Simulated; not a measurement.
# Se2Cu3Cl2O6, r2SCAN: a self-consistent calculation at fixed positions

Program: an electronic-structure code (development build), plane waves with its own PAW datasets. The cell is disordered. It was generated, and needn't be a real material.

## Input

Lengths are in Å, energies in eV and positions fractional. Keys for the starting density, mixing and convergence are left out.

```yaml
crystal:
  lattice:
    - [5.764822, -0.496157, 0.43638]
    - [-0.94542, 6.207316, -0.151876]
    - [-0.263497, 0.581603, 6.020212]
  atoms:
    - { symbol: Se, position: [0.554405, 0.750779, 0.366866] }
    - { symbol: Se, position: [0.312895, 0.234167, 0.831648] }
    - { symbol: Cu, position: [0.013002, 0.518026, 0.638743] }
    - { symbol: Cu, position: [0.575377, 0.283321, 0.394166] }
    - { symbol: Cu, position: [0.831803, 0.013198, 0.699525] }
    - { symbol: Cl, position: [0.905547, 0.124255, 0.140882] }
    - { symbol: Cl, position: [0.168477, 0.930872, 0.39082] }
    - { symbol: O, position: [0.176498, 0.813803, 0.933496] }
    - { symbol: O, position: [0.5229, 0.975556, 0.019741] }
    - { symbol: O, position: [0.058469, 0.50692, 0.108733] }
    - { symbol: O, position: [0.825332, 0.710602, 0.057502] }
    - { symbol: O, position: [0.445567, 0.711012, 0.769784] }
    - { symbol: O, position: [0.714458, 0.378825, 0.968335] }
kpoints:
  mp_grid: { grid: [3, 3, 3], shift: [0.0, 0.0, 0.0] }
magnetization:
  spin_polarized: false
scf:
  occupations: { method: tetrahedron }
  lower_state_search: "off"
hamiltonian:
  pseudopotentials: { kind: paw }
  xc: r2scan
basis:
  ecutwfc: 500
```

## Result

- Free energy: -36395.7864 eV per cell, -2799.6759 eV per atom (its zero depends on the PAW datasets)
- Valence electrons: 139
- k-points at the start of the run: 14
- Spin: not polarised

Electrons near each atom are the smooth valence density's integral over a sphere (radii in Å: Se 1.40, Cu 1.40, Cl 1.28, O 0.95). The spheres may overlap, only waves up to 11 Å⁻¹ are summed, and the values aren't ionic charges.

| Atom | Electrons |
|---|---|
| Se 1 | 14.48 |
| Se 2 | 14.47 |
| Cu 3 | 17.78 |
| Cu 4 | 17.85 |
| Cu 5 | 17.83 |
| Cl 6 | 6.00 |
| Cl 7 | 6.08 |
| O 8 | 5.18 |
| O 9 | 5.26 |
| O 10 | 5.19 |
| O 11 | 5.20 |
| O 12 | 5.24 |
| O 13 | 5.24 |

Long-wave Fourier components of the smooth valence density, as its integral over the cell times exp(-iG·r), in electrons:

| h k l | d, Å | Re | Im |
|---|---|---|---|
| 0 1 0 | 6.081 | 2.68 | -5.00 |
| 0 0 1 | 6.030 | -7.67 | 15.6 |
| 1 0 0 | 5.634 | -2.54 | 13.8 |
| 1 -1 0 | 4.734 | -9.30 | 1.13 |
| 0 1 1 | 4.477 | 10.5 | 2.64 |
| 1 0 1 | 4.208 | 13.9 | 12.6 |
| 0 1 -1 | 4.110 | 0.09 | -2.24 |
| 1 0 -1 | 4.031 | -1.99 | -30.5 |
| 1 -1 -1 | 3.780 | 15.1 | -5.87 |
| 1 1 0 | 3.715 | -6.84 | 13.5 |
| 1 -1 1 | 3.670 | -7.06 | -1.53 |
| 1 1 1 | 3.283 | -21.0 | -16.1 |
| 1 1 -1 | 3.055 | 6.42 | 4.86 |
| 0 2 0 | 3.041 | -5.69 | 1.79 |

This state isn't known to be the ground state.
